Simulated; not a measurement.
# Dy3, r2SCAN: a self-consistent calculation at fixed positions

Program: an electronic-structure code (development build), plane waves with its own PAW datasets. The cell is a crystal's, with a point defect. It was generated, and needn't be a real material.

## Input

Lengths are in Å, energies in eV and positions fractional. Keys for the starting density, mixing and convergence are left out.

```yaml
crystal:
  lattice:
    - [5.192624, 2.791974, 0.11298]
    - [-1.872514, 3.037301, -0.011086]
    - [3.630673, -0.086267, 5.907726]
  atoms:
    - { symbol: Dy, position: [0.0338, 0.668045, 0.25542] }
    - { symbol: Dy, position: [0.549208, 0.123328, 0.224218] }
    - { symbol: Dy, position: [0.976678, 0.403285, 0.732318] }
kpoints:
  mp_grid: { grid: [4, 5, 3], shift: [0.0, 0.5, 0.0] }
magnetization:
  spin_polarized: false
scf:
  occupations: { method: fermi_dirac }
  lower_state_search: standard
hamiltonian:
  pseudopotentials: { kind: paw }
  xc: r2scan
basis:
  ecutwfc: 500
```

## Result

- Free energy: -31838.6451 eV per cell, -10612.8817 eV per atom (its zero depends on the PAW datasets)
- Energy extrapolated to zero smearing: -31838.1614 eV per cell
- Valence electrons: 60
- k-points at the start of the run: 31
- Spin: not polarised

Electrons near each atom are the smooth valence density's integral over a sphere (radii in Å: Dy 1.40). The spheres may overlap, only waves up to 11 Å⁻¹ are summed, and the values aren't ionic charges.

| Atom | Electrons |
|---|---|
| Dy 1 | 17.85 |
| Dy 2 | 17.86 |
| Dy 3 | 17.80 |

Long-wave Fourier components of the smooth valence density, as its integral over the cell times exp(-iG·r), in electrons:

| h k l | d, Å | Re | Im |
|---|---|---|---|
| 0 0 1 | 5.843 | 0.28 | -17.1 |
| 1 0 1 | 5.333 | -5.92 | 16.5 |
| 1 0 0 | 5.179 | 16.8 | 3.97 |
| 0 1 -1 | 3.411 | -7.10 | 12.8 |
| 0 1 0 | 3.403 | -8.07 | -5.41 |
| 1 0 2 | 3.304 | -11.7 | -0.87 |
| 1 0 -1 | 3.194 | -3.15 | -11.6 |
| 1 -1 1 | 3.130 | -21.3 | 7.09 |
| 1 1 0 | 2.970 | -18.6 | 14.2 |
| 2 0 1 | 2.941 | -15.9 | -10.5 |
| 0 0 2 | 2.921 | -36.2 | -5.80 |
| 1 -1 2 | 2.786 | 28.6 | 14.0 |
| 1 -1 0 | 2.732 | -28.9 | -8.87 |
| 2 0 2 | 2.667 | -31.5 | 3.05 |

This state isn't known to be the ground state.
